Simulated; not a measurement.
# Si2SrPd2, PBE: a self-consistent calculation at fixed positions

Program: an electronic-structure code (development build), plane waves with its own PAW datasets. The cell is strained, with displaced atoms. It was generated, and needn't be a real material.

## Input

Lengths are in Å, energies in eV and positions fractional. Keys for the starting density, mixing and convergence are left out.

```yaml
crystal:
  lattice:
    - [-0.025557, 4.205967, -0.025738]
    - [4.219334, -0.025557, 0.04536]
    - [2.044919, 2.119694, -4.847681]
  atoms:
    - { symbol: Si, position: [0.394723, 0.408717, 0.19826] }
    - { symbol: Si, position: [0.570805, 0.674534, 0.805406] }
    - { symbol: Sr, position: [0.944771, 0.004167, 0.048757] }
    - { symbol: Pd, position: [0.683308, 0.308999, 0.503124] }
    - { symbol: Pd, position: [0.307207, 0.866081, 0.51343] }
kpoints:
  mp_grid: { grid: [5, 5, 4], shift: [0.0, 0.0, 0.0] }
magnetization:
  spin_polarized: false
scf:
  occupations: { method: fermi_dirac }
  lower_state_search: "off"
hamiltonian:
  pseudopotentials: { kind: paw }
  xc: pbe
basis:
  ecutwfc: 420
```

## Result

- Free energy: -18762.1568 eV per cell, -3752.4314 eV per atom (its zero depends on the PAW datasets)
- Energy extrapolated to zero smearing: -18762.1240 eV per cell
- Valence electrons: 54
- k-points at the start of the run: 51
- Spin: not polarised

Electrons near each atom are the smooth valence density's integral over a sphere (radii in Å: Si 1.40, Sr 1.40, Pd 1.40). The spheres may overlap, only waves up to 11 Å⁻¹ are summed, and the values aren't ionic charges.

| Atom | Electrons |
|---|---|
| Si 1 | 4.07 |
| Si 2 | 4.02 |
| Sr 3 | 8.25 |
| Pd 4 | 17.55 |
| Pd 5 | 17.69 |

Long-wave Fourier components of the smooth valence density, as its integral over the cell times exp(-iG·r), in electrons:

| h k l | d, Å | Re | Im |
|---|---|---|---|
| 0 0 1 | 4.856 | -21.6 | -0.62 |
| 0 1 0 | 3.900 | 7.75 | -2.07 |
| 1 0 1 | 3.876 | 14.4 | -0.29 |
| 1 0 0 | 3.842 | -7.99 | 1.39 |
| 0 1 1 | 3.839 | -2.44 | 2.26 |
| 1 -1 0 | 2.996 | -12.7 | -10.0 |
| 1 1 1 | 2.961 | -9.29 | 10.0 |
| 0 1 -1 | 2.595 | 1.48 | 2.41 |
| 1 0 2 | 2.580 | -5.00 | -0.31 |
| 1 -1 1 | 2.577 | 20.9 | 10.2 |
| 1 0 -1 | 2.551 | 10.0 | 2.82 |
| 0 1 2 | 2.542 | 6.74 | -5.11 |
| 1 1 0 | 2.535 | 18.3 | -7.28 |
| 1 -1 -1 | 2.523 | 19.3 | 14.1 |

This state isn't known to be the ground state.
